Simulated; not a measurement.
# S8Cu4La4, r2SCAN: a self-consistent calculation at fixed positions

Program: an electronic-structure code (development build), plane waves with its own PAW datasets. The cell matches entry 2107253 of the Crystallography Open Database, at 0.982 times its volume per atom.

## Input

Lengths are in Å, energies in eV and positions fractional. Keys for the starting density, mixing and convergence are left out.

```yaml
crystal:
  lattice:
    - [8.7968126, 0.0, 0.0]
    - [0.0, 7.28180046, 0.0]
    - [-4.62130395, 0.0, 5.1198861]
  atoms:
    - { symbol: S, position: [0.5877, 0.228, 0.5858] }
    - { symbol: S, position: [0.4123, 0.728, 0.9142] }
    - { symbol: S, position: [0.4123, 0.772, 0.4142] }
    - { symbol: S, position: [0.5877, 0.272, 0.0858] }
    - { symbol: S, position: [0.0858, 0.3822, 0.3062] }
    - { symbol: S, position: [0.9142, 0.8822, 0.1938] }
    - { symbol: S, position: [0.9142, 0.6178, 0.6938] }
    - { symbol: S, position: [0.0858, 0.1178, 0.8062] }
    - { symbol: Cu, position: [0.91, 0.1523, 0.9795] }
    - { symbol: Cu, position: [0.09, 0.6523, 0.5205] }
    - { symbol: Cu, position: [0.09, 0.8477, 0.0205] }
    - { symbol: Cu, position: [0.91, 0.3477, 0.4795] }
    - { symbol: La, position: [0.307, 0.0546, 0.6094] }
    - { symbol: La, position: [0.693, 0.5546, 0.8906] }
    - { symbol: La, position: [0.693, 0.9454, 0.3906] }
    - { symbol: La, position: [0.307, 0.4454, 0.1094] }
kpoints:
  mp_grid: { grid: [3, 3, 4], shift: [0.0, 0.0, 0.5] }
magnetization:
  spin_polarized: false
scf:
  occupations: { method: fermi_dirac }
  lower_state_search: "off"
hamiltonian:
  pseudopotentials: { kind: paw }
  xc: r2scan
basis:
  ecutwfc: 500
```

## Result

- Free energy: -58857.2035 eV per cell, -3678.5752 eV per atom (its zero depends on the PAW datasets)
- Energy extrapolated to zero smearing: -58857.2035 eV per cell
- Valence electrons: 168
- k-points at the start of the run: 12
- Spin: not polarised

Electrons near each atom are the smooth valence density's integral over a sphere (radii in Å: S 1.32, Cu 1.40, La 1.40). The spheres may overlap, only waves up to 11 Å⁻¹ are summed, and the values aren't ionic charges.

| Atom | Electrons |
|---|---|
| S 1 | 5.49 |
| S 2 | 5.49 |
| S 3 | 5.49 |
| S 4 | 5.49 |
| S 5 | 5.47 |
| S 6 | 5.47 |
| S 7 | 5.47 |
| S 8 | 5.47 |
| Cu 9 | 18.60 |
| Cu 10 | 18.60 |
| Cu 11 | 18.60 |
| Cu 12 | 18.60 |
| La 13 | 8.16 |
| La 14 | 8.16 |
| La 15 | 8.16 |
| La 16 | 8.16 |

Long-wave Fourier components of the smooth valence density, as its integral over the cell times exp(-iG·r), in electrons:

| h k l | d, Å | Re | Im |
|---|---|---|---|
| 1 0 0 | 6.530 | 48.2 | 0.00 |
| 1 1 -1 | 4.977 | 26.8 | 0.00 |
| 1 -1 -1 | 4.977 | 26.8 | 0.00 |
| 1 1 0 | 4.862 | 24.0 | 0.00 |
| 1 -1 0 | 4.862 | -24.0 | 0.00 |
| 0 1 1 | 4.188 | 21.5 | 0.00 |
| 0 1 -1 | 4.188 | 21.5 | 0.00 |
| 2 1 -1 | 3.762 | 31.5 | 0.00 |
| 2 -1 -1 | 3.762 | 31.5 | 0.00 |
| 0 2 0 | 3.641 | -17.3 | 0.00 |
| 2 0 -2 | 3.409 | 25.0 | 0.00 |
| 2 0 0 | 3.265 | 23.4 | 0.00 |
| 1 0 -2 | 3.229 | 50.1 | 0.00 |
| 1 2 -1 | 3.212 | 22.9 | 0.00 |

This state isn't known to be the ground state.
